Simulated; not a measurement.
# Ag4Au4Y4, PBE with spin-orbit coupling: a self-consistent calculation at fixed positions

Program: an electronic-structure code (development build), plane waves with its own PAW datasets. The cell is a known structure type with other elements put in, then strained and with its atoms displaced. It was generated, and needn't be a real material.

## Input

Lengths are in Å, energies in eV and positions fractional. Keys for the starting density, mixing and convergence are left out.

```yaml
crystal:
  lattice:
    - [7.323998, -0.098587, -0.217297]
    - [-0.058822, 4.230571, -0.067095]
    - [-0.252804, -0.130827, 8.220655]
  atoms:
    - { symbol: Ag, position: [0.150893, 0.247821, 0.062162] }
    - { symbol: Ag, position: [0.366159, 0.744444, 0.563084] }
    - { symbol: Ag, position: [0.647269, 0.257922, 0.44391] }
    - { symbol: Ag, position: [0.853812, 0.759595, 0.945197] }
    - { symbol: Au, position: [0.260793, 0.262901, 0.378386] }
    - { symbol: Au, position: [0.229549, 0.763482, 0.877624] }
    - { symbol: Au, position: [0.770844, 0.245054, 0.13619] }
    - { symbol: Au, position: [0.737316, 0.739103, 0.627975] }
    - { symbol: "Y", position: [0.035767, 0.244447, 0.687307] }
    - { symbol: "Y", position: [0.465365, 0.755642, 0.189164] }
    - { symbol: "Y", position: [0.53647, 0.247601, 0.810003] }
    - { symbol: "Y", position: [0.964863, 0.75951, 0.312229] }
kpoints:
  mp_grid: { grid: [3, 4, 3], shift: [0.0, 0.5, 0.5] }
magnetization:
  noncollinear: true
  spin_orbit: true
scf:
  occupations: { method: fermi_dirac }
hamiltonian:
  pseudopotentials: { kind: paw_fr }
  xc: pbe
basis:
  ecutwfc: 420
```

## Result

- Free energy: -98523.0037 eV per cell, -8210.2503 eV per atom (its zero depends on the PAW datasets)
- Energy extrapolated to zero smearing: -98522.8722 eV per cell
- Valence electrons: 196
- k-points at the start of the run: 18
- Spin: spinor wavefunctions, with every site's spin moment under 0.01 μB

Electrons near each atom are the smooth valence density's integral over a sphere (radii in Å: Ag 1.40, Au 1.40, Y 1.40). The spheres may overlap, only waves up to 11 Å⁻¹ are summed, and the values aren't ionic charges.

| Atom | Electrons |
|---|---|
| Ag 1 | 18.22 |
| Ag 2 | 18.23 |
| Ag 3 | 18.24 |
| Ag 4 | 18.20 |
| Au 5 | 18.00 |
| Au 6 | 18.00 |
| Au 7 | 18.00 |
| Au 8 | 18.03 |
| Y 9 | 8.82 |
| Y 10 | 8.79 |
| Y 11 | 8.79 |
| Y 12 | 8.84 |

Long-wave Fourier components of the smooth valence density, as its integral over the cell times exp(-iG·r), in electrons:

| h k l | d, Å | Re | Im |
|---|---|---|---|
| 0 0 1 | 8.206 | -0.88 | -0.59 |
| 1 0 0 | 7.312 | 0.58 | 0.68 |
| 1 0 -1 | 5.633 | 30.2 | -0.13 |
| 1 0 1 | 5.301 | 30.4 | -3.03 |
| 0 1 0 | 4.228 | 0.39 | -0.05 |
| 0 0 2 | 4.103 | 22.8 | -1.95 |
| 0 1 -1 | 3.810 | 41.3 | 1.15 |
| 0 1 1 | 3.709 | -31.6 | 2.29 |
| 1 -1 0 | 3.707 | 3.06 | 0.61 |
| 1 0 -2 | 3.675 | -20.3 | -2.79 |
| 2 0 0 | 3.656 | -44.2 | 0.29 |
| 1 1 0 | 3.615 | 0.96 | -1.04 |
| 1 0 2 | 3.489 | 18.3 | -0.65 |
| 2 0 -1 | 3.418 | 0.52 | -1.28 |

This state isn't known to be the ground state.
